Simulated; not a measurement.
# VP, a composed functional: a self-consistent calculation at fixed positions

Program: an electronic-structure code (development build), plane waves with its own PAW datasets. The cell is a known structure type with other elements put in, then strained and with its atoms displaced. It was generated, and needn't be a real material.

## Input

Lengths are in Å, energies in eV and positions fractional. Keys for the starting density, mixing and convergence are left out.

```yaml
crystal:
  lattice:
    - [-0.094145, 2.573232, 2.603933]
    - [2.570695, -0.051479, 2.561267]
    - [2.581034, 2.540904, -0.061818]
  atoms:
    - { symbol: V, position: [0.011911, 0.015039, 0.983086] }
    - { symbol: P, position: [0.493817, 0.511447, 0.498953] }
kpoints:
  mp_grid: { grid: [6, 6, 6], shift: [0.0, 0.5, 0.0] }
magnetization:
  spin_polarized: false
scf:
  occupations: { method: fermi_dirac }
  lower_state_search: "off"
hamiltonian:
  pseudopotentials: { kind: paw }
  xc: { exchange: { rpbe: 0.56, b88: 0.44 }, correlation: lda }
basis:
  ecutwfc: 420
```

## Result

- Free energy: -3716.3688 eV per cell, -1858.1844 eV per atom (its zero depends on the PAW datasets)
- Energy extrapolated to zero smearing: -3716.3054 eV per cell
- Valence electrons: 18
- k-points at the start of the run: 108
- Spin: not polarised

Electrons near each atom are the smooth valence density's integral over a sphere (radii in Å: V 1.40, P 1.39). The spheres may overlap, only waves up to 11 Å⁻¹ are summed, and the values aren't ionic charges.

| Atom | Electrons |
|---|---|
| V 1 | 11.92 |
| P 2 | 4.61 |

Long-wave Fourier components of the smooth valence density, as the integral over the cell of the density times exp(-iG·r), in electrons:

| h k l | d, Å | Re | Im |
|---|---|---|---|
| 1 0 0 | 3.074 | 6.51 | -0.73 |
| 0 0 1 | 3.023 | 6.45 | 0.90 |
| 0 1 0 | 3.009 | 6.46 | -0.66 |
| 1 1 1 | 2.930 | 6.43 | -0.48 |
| 0 1 1 | 2.620 | 8.75 | 0.01 |
| 1 1 0 | 2.612 | 8.60 | -1.30 |
| 1 0 1 | 2.582 | 8.58 | 0.29 |
| 1 0 -1 | 1.888 | 5.44 | -0.95 |
| 1 -1 0 | 1.870 | 5.42 | 0.12 |
| 0 1 -1 | 1.844 | 5.20 | -1.04 |
| 2 1 1 | 1.829 | 5.18 | -0.70 |
| 1 2 1 | 1.814 | 5.12 | -0.81 |
| 1 1 2 | 1.810 | 5.15 | 0.22 |
| 1 -1 -1 | 1.609 | 4.42 | -0.36 |

This state isn't known to be the ground state.
